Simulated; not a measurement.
# CdF6O2, PBE: a self-consistent calculation at fixed positions

Program: an electronic-structure code (development build), plane waves with its own PAW datasets. The cell is a known structure type with other elements put in, then strained and with its atoms displaced. It was generated, and needn't be a real material.

## Input

Lengths are in Å, energies in eV and positions fractional. Keys for the starting density, mixing and convergence are left out.

```yaml
crystal:
  lattice:
    - [5.138604, 0.0033, 0.018838]
    - [1.100248, 5.064425, -0.021461]
    - [0.050564, 1.0084, 5.032168]
  atoms:
    - { symbol: Cd, position: [0.999202, 0.000139, 0.990835] }
    - { symbol: F, position: [0.08442, 0.24117, 0.680411] }
    - { symbol: F, position: [0.913508, 0.76192, 0.315448] }
    - { symbol: O, position: [0.531059, 0.582507, 0.547412] }
    - { symbol: O, position: [0.458117, 0.418306, 0.447545] }
    - { symbol: F, position: [0.21513, 0.698478, 0.90566] }
    - { symbol: F, position: [0.77903, 0.311231, 0.094833] }
    - { symbol: F, position: [0.296468, 0.056393, 0.21037] }
    - { symbol: F, position: [0.699557, 0.94436, 0.806367] }
kpoints:
  mp_grid: { grid: [4, 4, 4], shift: [0.0, 0.5, 0.0] }
magnetization:
  spin_polarized: false
scf:
  occupations: { method: fermi_dirac }
  lower_state_search: "off"
hamiltonian:
  pseudopotentials: { kind: paw }
  xc: pbe
basis:
  ecutwfc: 420
```

## Result

- Free energy: -14221.7628 eV per cell, -1580.1959 eV per atom (its zero depends on the PAW datasets)
- Energy extrapolated to zero smearing: -14221.6069 eV per cell
- Valence electrons: 74
- k-points at the start of the run: 32
- Spin: not polarised

Electrons near each atom are the smooth valence density's integral over a sphere (radii in Å: Cd 1.40, F 0.96, O 0.95). The spheres may overlap, only waves up to 11 Å⁻¹ are summed, and the values aren't ionic charges.

| Atom | Electrons |
|---|---|
| Cd 1 | 19.80 |
| F 2 | 6.58 |
| F 3 | 6.56 |
| O 4 | 5.77 |
| O 5 | 5.77 |
| F 6 | 6.63 |
| F 7 | 6.58 |
| F 8 | 6.55 |
| F 9 | 6.59 |

Long-wave Fourier components of the smooth valence density, as its integral over the cell times exp(-iG·r), in electrons:

| h k l | d, Å | Re | Im |
|---|---|---|---|
| 0 0 1 | 5.037 | 16.1 | 0.50 |
| 1 0 0 | 5.019 | 16.5 | -0.17 |
| 0 1 0 | 4.970 | 16.3 | 0.10 |
| 1 1 0 | 3.984 | 19.5 | 0.10 |
| 0 1 1 | 3.935 | 21.7 | 1.32 |
| 1 0 -1 | 3.606 | 19.1 | 0.00 |
| 1 0 1 | 3.506 | 19.9 | 1.91 |
| 1 1 1 | 3.346 | 15.1 | 1.18 |
| 0 1 -1 | 3.241 | 21.1 | -0.45 |
| 1 -1 0 | 3.205 | 17.7 | -0.04 |
| 1 1 -1 | 2.942 | 15.7 | -0.42 |
| 1 -1 -1 | 2.896 | 14.2 | -0.50 |
| 1 -1 1 | 2.546 | -23.1 | 0.01 |
| 0 0 2 | 2.518 | 6.60 | 2.18 |

This state isn't known to be the ground state.
